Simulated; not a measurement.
# PtSb4La2, PBEsol: a self-consistent calculation at fixed positions

Program: an electronic-structure code (development build), plane waves with its own PAW datasets. The cell is a crystal's, with a point defect. It was generated, and needn't be a real material.

## Input

Lengths are in Å, energies in eV and positions fractional. Keys for the starting density, mixing and convergence are left out.

```yaml
crystal:
  lattice:
    - [4.389492, 0.002186, 0.016355]
    - [0.002186, 4.360712, 0.018124]
    - [0.038461, 0.042622, 10.33783]
  atoms:
    - { symbol: Pt, position: [0.73503, 0.249779, 0.996501] }
    - { symbol: Sb, position: [0.255737, 0.253666, 0.16474] }
    - { symbol: Sb, position: [0.751027, 0.750558, 0.832344] }
    - { symbol: La, position: [0.252261, 0.233723, 0.75429] }
    - { symbol: La, position: [0.744744, 0.749726, 0.246562] }
    - { symbol: Sb, position: [0.734985, 0.247963, 0.500494] }
    - { symbol: Sb, position: [0.24125, 0.746724, 0.500986] }
kpoints:
  mp_grid: { grid: [4, 4, 2], shift: [0.0, 0.5, 0.0] }
magnetization:
  spin_polarized: false
scf:
  occupations: { method: cold, width: 0.0329 }
  lower_state_search: "off"
hamiltonian:
  pseudopotentials: { kind: paw }
  xc: pbesol
basis:
  ecutwfc: 420
```

## Result

- Free energy: -50344.2578 eV per cell, -7192.0368 eV per atom (its zero depends on the PAW datasets)
- Energy extrapolated to zero smearing: -50344.2572 eV per cell
- Valence electrons: 100
- k-points at the start of the run: 16
- Spin: not polarised

Electrons near each atom are the smooth valence density's integral over a sphere (radii in Å: Pt 1.40, Sb 1.40, La 1.40). The spheres may overlap, only waves up to 11 Å⁻¹ are summed, and the values aren't ionic charges.

| Atom | Electrons |
|---|---|
| Pt 1 | 16.92 |
| Sb 2 | 13.18 |
| Sb 3 | 13.19 |
| La 4 | 8.24 |
| La 5 | 8.23 |
| Sb 6 | 13.09 |
| Sb 7 | 13.10 |

Long-wave Fourier components of the smooth valence density, as its integral over the cell times exp(-iG·r), in electrons:

| h k l | d, Å | Re | Im |
|---|---|---|---|
| 0 0 1 | 10.337 | 3.60 | 0.64 |
| 0 0 2 | 5.169 | 12.4 | 0.29 |
| 1 0 0 | 4.389 | -2.43 | 13.9 |
| 0 1 0 | 4.361 | 0.37 | -13.9 |
| 1 0 1 | 4.051 | -8.20 | 13.8 |
| 0 1 1 | 4.030 | -6.67 | -12.8 |
| 1 0 -1 | 4.029 | 6.18 | 12.8 |
| 0 1 -1 | 4.006 | 6.70 | -14.5 |
| 0 0 3 | 3.446 | -27.9 | 0.54 |
| 1 0 2 | 3.358 | -18.1 | 11.9 |
| 0 1 2 | 3.347 | -16.2 | -12.0 |
| 1 0 -2 | 3.333 | 15.7 | 11.2 |
| 0 1 -2 | 3.319 | 15.2 | -12.4 |
| 1 1 0 | 3.095 | 2.90 | 2.86 |

This state isn't known to be the ground state.
